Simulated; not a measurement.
# C2HgN2Se2, PBE: a self-consistent calculation at fixed positions

Program: an electronic-structure code (development build), plane waves with its own PAW datasets. The cell is a known structure type with other elements put in, then strained and with its atoms displaced. It was generated, and needn't be a real material.

## Input

Lengths are in Å, energies in eV and positions fractional. Keys for the starting density, mixing and convergence are left out.

```yaml
crystal:
  lattice:
    - [-0.010112, 4.129717, -0.012448]
    - [5.604028, -2.078466, 0.011991]
    - [0.602793, 0.018252, -6.403774]
  atoms:
    - { symbol: C, position: [0.261155, 0.507046, 0.766935] }
    - { symbol: C, position: [0.739488, 0.480875, 0.220473] }
    - { symbol: Hg, position: [0.998774, 0.997685, 0.001753] }
    - { symbol: "N", position: [0.347515, 0.692592, 0.846655] }
    - { symbol: "N", position: [0.65427, 0.279056, 0.153889] }
    - { symbol: Se, position: [0.094352, 0.254167, 0.68493] }
    - { symbol: Se, position: [0.894418, 0.756117, 0.334478] }
kpoints:
  mp_grid: { grid: [5, 3, 3], shift: [0.0, 0.5, 0.0] }
magnetization:
  spin_polarized: false
scf:
  occupations: { method: fermi_dirac, width: 0.0376 }
  lower_state_search: "off"
hamiltonian:
  pseudopotentials: { kind: paw }
  xc: pbe
basis:
  ecutwfc: 420
```

## Result

- Free energy: -26016.9626 eV per cell, -3716.7089 eV per atom (its zero depends on the PAW datasets)
- Energy extrapolated to zero smearing: -26016.9626 eV per cell
- Valence electrons: 70
- k-points at the start of the run: 23
- Spin: not polarised

Electrons near each atom are the smooth valence density's integral over a sphere (radii in Å: C 1.06, Hg 1.40, N 1.02, Se 1.40). The spheres may overlap, only waves up to 11 Å⁻¹ are summed, and the values aren't ionic charges.

| Atom | Electrons |
|---|---|
| C 1 | 5.08 |
| C 2 | 4.49 |
| Hg 3 | 18.63 |
| N 4 | 5.19 |
| N 5 | 5.07 |
| Se 6 | 15.85 |
| Se 7 | 15.37 |

Long-wave Fourier components of the smooth valence density, as its integral over the cell times exp(-iG·r), in electrons:

| h k l | d, Å | Re | Im |
|---|---|---|---|
| 0 0 1 | 6.404 | 11.0 | 0.65 |
| 0 1 0 | 5.575 | 8.27 | -0.21 |
| 0 1 1 | 4.412 | 29.7 | -2.92 |
| 0 1 -1 | 4.024 | -2.77 | 0.27 |
| 1 -1 0 | 3.879 | 24.2 | 1.45 |
| 1 0 0 | 3.866 | 29.8 | 0.76 |
| 1 0 1 | 3.366 | 24.7 | 0.04 |
| 1 -1 -1 | 3.358 | 30.7 | 0.81 |
| 1 -1 1 | 3.280 | -21.1 | 0.32 |
| 1 0 -1 | 3.256 | -18.8 | -1.49 |
| 0 0 2 | 3.202 | -7.21 | 1.01 |
| 0 1 2 | 2.895 | -6.24 | 2.52 |
| 0 2 0 | 2.787 | -10.5 | 1.03 |
| 1 -2 0 | 2.770 | 1.21 | -2.98 |

This state isn't known to be the ground state.
